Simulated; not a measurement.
# Ti4O11PCa4, r2SCAN: a self-consistent calculation at fixed positions

Program: an electronic-structure code (development build), plane waves with its own PAW datasets. The cell is a crystal's, with a point defect. It was generated, and needn't be a real material.

## Input

Lengths are in Å, energies in eV and positions fractional. Keys for the starting density, mixing and convergence are left out.

```yaml
crystal:
  lattice:
    - [3.81569332, 3.81569332, 0.0]
    - [-3.81569332, 3.81569332, 0.0]
    - [0.0, 0.0, 7.63138663]
  atoms:
    - { symbol: Ti, position: [0.0, 0.0, 0.0] }
    - { symbol: Ti, position: [0.0, 0.0, 0.5] }
    - { symbol: Ti, position: [0.5, 0.5, 0.99802056] }
    - { symbol: Ti, position: [0.5, 0.5, 0.50197944] }
    - { symbol: O, position: [0.25, 0.75, 0.0] }
    - { symbol: O, position: [0.25, 0.75, 0.5] }
    - { symbol: O, position: [0.75, 0.25, 0.0] }
    - { symbol: O, position: [0.75, 0.25, 0.5] }
    - { symbol: O, position: [0.25, 0.25, 0.0] }
    - { symbol: O, position: [0.25, 0.25, 0.5] }
    - { symbol: O, position: [0.75, 0.75, 0.0] }
    - { symbol: O, position: [0.75, 0.75, 0.5] }
    - { symbol: O, position: [0.0, 0.0, 0.25] }
    - { symbol: O, position: [0.0, 0.0, 0.75] }
    - { symbol: O, position: [0.5, 0.5, 0.25] }
    - { symbol: P, position: [0.5, 0.5, 0.75], spin: 1.0 }
    - { symbol: Ca, position: [0.5, 0.0, 0.25] }
    - { symbol: Ca, position: [0.5, 0.0, 0.75] }
    - { symbol: Ca, position: [0.0, 0.5, 0.25] }
    - { symbol: Ca, position: [0.0, 0.5, 0.75] }
kpoints:
  mp_grid: { grid: [4, 4, 3], shift: [0.0, 0.0, 0.0] }
magnetization:
  spin_polarized: true
scf:
  occupations: { method: gaussian, width: 0.0581 }
hamiltonian:
  pseudopotentials: { kind: paw }
  xc: r2scan
basis:
  ecutwfc: 500
```

## Result

- Free energy: -24343.7032 eV per cell, -1217.1852 eV per atom (its zero depends on the PAW datasets)
- Energy extrapolated to zero smearing: -24343.7005 eV per cell
- Valence electrons: 159
- k-points at the start of the run: 12
- Spin: collinear, with every site's spin moment under 0.01 μB

Electrons near each atom are the smooth valence density's integral over a sphere (radii in Å: Ti 1.40, O 0.95, P 1.39, Ca 1.40). The spheres may overlap, only waves up to 11 Å⁻¹ are summed, and the values aren't ionic charges.

| Atom | Electrons |
|---|---|
| Ti 1 | 12.48 |
| Ti 2 | 12.48 |
| Ti 3 | 12.87 |
| Ti 4 | 12.87 |
| O 5 | 5.81 |
| O 6 | 5.81 |
| O 7 | 5.81 |
| O 8 | 5.81 |
| O 9 | 5.81 |
| O 10 | 5.81 |
| O 11 | 5.81 |
| O 12 | 5.81 |
| O 13 | 5.80 |
| O 14 | 5.81 |
| O 15 | 5.76 |
| P 16 | 6.20 |
| Ca 17 | 8.35 |
| Ca 18 | 8.49 |
| Ca 19 | 8.35 |
| Ca 20 | 8.49 |

Long-wave Fourier components of the smooth valence density, as its integral over the cell times exp(-iG·r), in electrons:

| h k l | d, Å | Re | Im |
|---|---|---|---|
| 0 0 1 | 7.631 | 0.00 | -1.12 |
| 0 1 0 | 5.396 | 1.69 | 0.00 |
| 1 0 0 | 5.396 | 1.69 | 0.00 |
| 1 0 1 | 4.406 | 0.00 | 1.81 |
| 1 0 -1 | 4.406 | 0.00 | -1.81 |
| 0 1 1 | 4.406 | 0.00 | 1.81 |
| 0 1 -1 | 4.406 | 0.00 | -1.81 |
| 1 1 0 | 3.816 | 25.3 | 0.00 |
| 1 -1 0 | 3.816 | 25.3 | 0.00 |
| 0 0 2 | 3.816 | 29.8 | 0.00 |
| 1 1 1 | 3.413 | 0.00 | -2.24 |
| 1 1 -1 | 3.413 | 0.00 | 2.24 |
| 1 -1 1 | 3.413 | 0.00 | -2.24 |
| 1 -1 -1 | 3.413 | 0.00 | 2.24 |

This state isn't known to be the ground state.
